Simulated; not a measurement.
# Ti4F8Mn, a composed functional: a self-consistent calculation at fixed positions

Program: an electronic-structure code (development build), plane waves with its own PAW datasets. The cell is a crystal's, with a point defect. It was generated, and needn't be a real material.

## Input

Lengths are in Å, energies in eV and positions fractional. Keys for the starting density, mixing and convergence are left out.

```yaml
crystal:
  lattice:
    - [0.091415, -0.161869, 5.405945]
    - [5.402237, 0.142146, 0.091415]
    - [2.888973, 5.284908, 2.586811]
  atoms:
    - { symbol: Ti, position: [0.001286, 0.003755, 0.995024], spin: 1.0 }
    - { symbol: Ti, position: [0.495973, 0.493502, 0.009791], spin: 1.0 }
    - { symbol: Ti, position: [0.741473, 0.244571, 0.507925], spin: 1.0 }
    - { symbol: Ti, position: [0.246246, 0.757943, 0.50586], spin: 1.0 }
    - { symbol: F, position: [0.113213, 0.126879, 0.243765] }
    - { symbol: F, position: [0.621163, 0.63233, 0.254777] }
    - { symbol: F, position: [0.867808, 0.371618, 0.753622] }
    - { symbol: F, position: [0.380526, 0.876697, 0.750265] }
    - { symbol: F, position: [0.371653, 0.377933, 0.748156] }
    - { symbol: F, position: [0.872866, 0.882134, 0.751072] }
    - { symbol: F, position: [0.62306, 0.122972, 0.247936] }
    - { symbol: F, position: [0.132577, 0.630652, 0.248066] }
    - { symbol: Mn, position: [0.772428, 0.800773, 0.456175], spin: 4.5 }
kpoints:
  mp_grid: { grid: [4, 4, 4], shift: [0.5, 0.0, 0.0] }
magnetization:
  spin_polarized: true
scf:
  occupations: { method: cold, width: 0.0395 }
hamiltonian:
  pseudopotentials: { kind: paw }
  xc:
    exchange: { pbe: { weight: 1.0, kappa: 0.685, mu: 0.1281 } }
    correlation: lyp
total_charge: 1
basis:
  ecutwfc: 420
```

## Result

- Free energy: -20172.0454 eV per cell, -1551.6958 eV per atom (its zero depends on the PAW datasets)
- Energy extrapolated to zero smearing: -20172.0451 eV per cell
- Valence electrons: 118
- k-points at the start of the run: 32
- Spin: collinear
- Total spin moment of the cell: about -3.2 μB

Electrons near each atom are the smooth valence density's integral over a sphere (radii in Å: Ti 1.40, F 0.96, Mn 1.40). The spheres may overlap, only waves up to 11 Å⁻¹ are summed, and the values aren't ionic charges. The spin moments are the program's own, from other spheres that don't overlap.

| Atom | Electrons | Spin moment, μB |
|---|---|---|
| Ti 1 | 10.72 | -1.24 |
| Ti 2 | 10.60 | -1.36 |
| Ti 3 | 10.71 | -1.21 |
| Ti 4 | 10.68 | -1.22 |
| F 5 | 6.71 | 0.02 |
| F 6 | 6.69 | 0.01 |
| F 7 | 6.69 | 0.00 |
| F 8 | 6.69 | 0.00 |
| F 9 | 6.68 | 0.00 |
| F 10 | 6.69 | 0.00 |
| F 11 | 6.73 | 0.02 |
| F 12 | 6.68 | 0.01 |
| Mn 13 | 14.61 | 3.04 |

Long-wave Fourier components of the smooth valence density, as its integral over the cell times exp(-iG·r), in electrons:

| h k l | d, Å | Re | Im |
|---|---|---|---|
| 0 0 1 | 5.282 | -12.2 | -2.95 |
| 1 0 0 | 4.930 | 1.14 | 12.7 |
| 0 1 1 | 4.914 | -0.26 | -13.0 |
| 0 1 0 | 4.701 | 5.38 | 11.6 |
| 1 0 1 | 4.689 | 1.99 | -12.4 |
| 1 1 1 | 3.886 | 11.7 | -2.33 |
| 1 -1 0 | 3.747 | 11.5 | 2.91 |
| 1 -1 -1 | 3.180 | 19.0 | 2.62 |
| 1 1 0 | 3.138 | 21.4 | 5.56 |
| 1 1 2 | 3.122 | 19.1 | -2.06 |
| 1 0 -1 | 3.036 | -3.20 | -10.3 |
| 0 1 2 | 3.025 | -2.99 | 10.4 |
| 1 -1 1 | 2.946 | 19.6 | -4.73 |
| 0 1 -1 | 2.877 | -6.73 | -9.76 |

This state isn't known to be the ground state.
